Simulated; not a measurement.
# Si3LiCa4N6, r2SCAN: a self-consistent calculation at fixed positions

Program: an electronic-structure code (development build), plane waves with its own PAW datasets. The cell is a known structure type with other elements put in, at an estimated volume. It was generated, and needn't be a real material.

## Input

Lengths are in Å, energies in eV and positions fractional. Keys for the starting density, mixing and convergence are left out.

```yaml
crystal:
  lattice:
    - [-3.775604, 3.775604, 3.775604]
    - [3.775604, -3.775604, 3.775604]
    - [3.775604, 3.775604, -3.775604]
  atoms:
    - { symbol: Si, position: [0.0, 0.5, 0.5] }
    - { symbol: Si, position: [0.5, 0.0, 0.5] }
    - { symbol: Si, position: [0.5, 0.5, 0.0] }
    - { symbol: Li, position: [0.0, 0.0, 0.0] }
    - { symbol: Ca, position: [0.5, 0.5, 0.5] }
    - { symbol: Ca, position: [0.5, 0.0, 0.0] }
    - { symbol: Ca, position: [0.0, 0.0, 0.5] }
    - { symbol: Ca, position: [0.0, 0.5, 0.0] }
    - { symbol: "N", position: [0.0, 0.313, 0.313] }
    - { symbol: "N", position: [0.313, 0.0, 0.313] }
    - { symbol: "N", position: [0.0, 0.687, 0.687] }
    - { symbol: "N", position: [0.687, 0.0, 0.687] }
    - { symbol: "N", position: [0.313, 0.313, 0.0] }
    - { symbol: "N", position: [0.687, 0.687, 0.0] }
kpoints:
  mp_grid: { grid: [4, 4, 4], shift: [0.5, 0.5, 0.5] }
magnetization:
  spin_polarized: false
scf:
  occupations: { method: fermi_dirac }
  lower_state_search: "off"
hamiltonian:
  pseudopotentials: { kind: paw }
  xc: r2scan
basis:
  ecutwfc: 500
```

## Result

- Free energy: -11720.1160 eV per cell, -837.1511 eV per atom (its zero depends on the PAW datasets)
- Energy extrapolated to zero smearing: -11720.0578 eV per cell
- Valence electrons: 85
- k-points at the start of the run: 6
- Spin: not polarised

Electrons near each atom are the smooth valence density's integral over a sphere (radii in Å: Si 1.40, Li 1.40, Ca 1.40, N 1.02). The spheres may overlap, only waves up to 11 Å⁻¹ are summed, and the values aren't ionic charges.

| Atom | Electrons |
|---|---|
| Si 1 | 6.76 |
| Si 2 | 6.76 |
| Si 3 | 6.76 |
| Li 4 | 2.76 |
| Ca 5 | 8.36 |
| Ca 6 | 8.36 |
| Ca 7 | 8.36 |
| Ca 8 | 8.36 |
| N 9 | 5.19 |
| N 10 | 5.19 |
| N 11 | 5.19 |
| N 12 | 5.19 |
| N 13 | 5.19 |
| N 14 | 5.19 |

Long-wave Fourier components of the smooth valence density, as its integral over the cell times exp(-iG·r), in electrons:

| h k l | d, Å | Re | Im |
|---|---|---|---|
| 1 0 0 | 5.340 | 1.98 | 0.00 |
| 0 0 1 | 5.340 | 1.98 | 0.00 |
| 0 1 0 | 5.340 | 1.98 | 0.00 |
| 0 1 -1 | 5.340 | 1.98 | 0.00 |
| 1 0 -1 | 5.340 | 1.98 | 0.00 |
| 1 -1 0 | 5.340 | 1.98 | 0.00 |
| 1 1 -1 | 3.776 | -8.41 | 0.00 |
| 1 -1 1 | 3.776 | -8.41 | 0.00 |
| 1 -1 -1 | 3.776 | -8.41 | 0.00 |
| 0 1 1 | 3.083 | -10.0 | 0.00 |
| 0 1 -2 | 3.083 | -10.0 | 0.00 |
| 0 2 -1 | 3.083 | -10.0 | 0.00 |
| 1 0 1 | 3.083 | -10.0 | 0.00 |
| 1 0 -2 | 3.083 | -10.0 | 0.00 |

This state isn't known to be the ground state.
